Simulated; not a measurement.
# CaO, r2SCAN: a self-consistent calculation at fixed positions

Program: an electronic-structure code (development build), plane waves with its own PAW datasets. The cell matches entry 9006733 of the Crystallography Open Database, at 1.008 times its volume per atom.

## Input

Lengths are in Å, energies in eV and positions fractional. Keys for the starting density, mixing and convergence are left out.

```yaml
crystal:
  lattice:
    - [0.0, 2.46031465, 2.46031465]
    - [2.46031465, 0.0, 2.46031465]
    - [2.46031465, 2.46031465, 0.0]
  atoms:
    - { symbol: Ca, position: [0.0, 0.0, 0.0] }
    - { symbol: O, position: [0.5, 0.5, 0.5] }
kpoints:
  mp_grid: { grid: [6, 6, 6], shift: [0.0, 0.0, 0.0] }
magnetization:
  spin_polarized: false
scf:
  occupations: { method: methfessel_paxton, width: 0.0319 }
  lower_state_search: "off"
hamiltonian:
  pseudopotentials: { kind: paw }
  xc: r2scan
basis:
  ecutwfc: 500
```

## Result

- Free energy: -2394.0370 eV per cell, -1197.0185 eV per atom (its zero depends on the PAW datasets)
- Energy extrapolated to zero smearing: -2394.0370 eV per cell
- Valence electrons: 16
- k-points at the start of the run: 16
- Spin: not polarised

Electrons near each atom are the smooth valence density's integral over a sphere (radii in Å: Ca 1.40, O 0.95). The spheres may overlap, only waves up to 11 Å⁻¹ are summed, and the values aren't ionic charges.

| Atom | Electrons |
|---|---|
| Ca 1 | 8.53 |
| O 2 | 5.66 |

Long-wave Fourier components of the smooth valence density, as its integral over the cell times exp(-iG·r), in electrons:

| h k l | d, Å | Re | Im |
|---|---|---|---|
| 0 0 1 | 2.841 | 0.95 | 0.00 |
| 0 1 0 | 2.841 | 0.95 | 0.00 |
| 1 0 0 | 2.841 | 0.95 | 0.00 |
| 1 1 1 | 2.841 | 0.95 | 0.00 |
| 0 1 1 | 2.460 | 8.62 | 0.00 |
| 1 0 1 | 2.460 | 8.62 | 0.00 |
| 1 1 0 | 2.460 | 8.62 | 0.00 |
| 0 1 -1 | 1.740 | 5.16 | 0.00 |
| 1 0 -1 | 1.740 | 5.16 | 0.00 |
| 1 1 2 | 1.740 | 5.16 | 0.00 |
| 1 2 1 | 1.740 | 5.16 | 0.00 |
| 1 -1 0 | 1.740 | 5.16 | 0.00 |
| 2 1 1 | 1.740 | 5.16 | 0.00 |
| 0 1 2 | 1.484 | 0.26 | 0.00 |

This state isn't known to be the ground state.
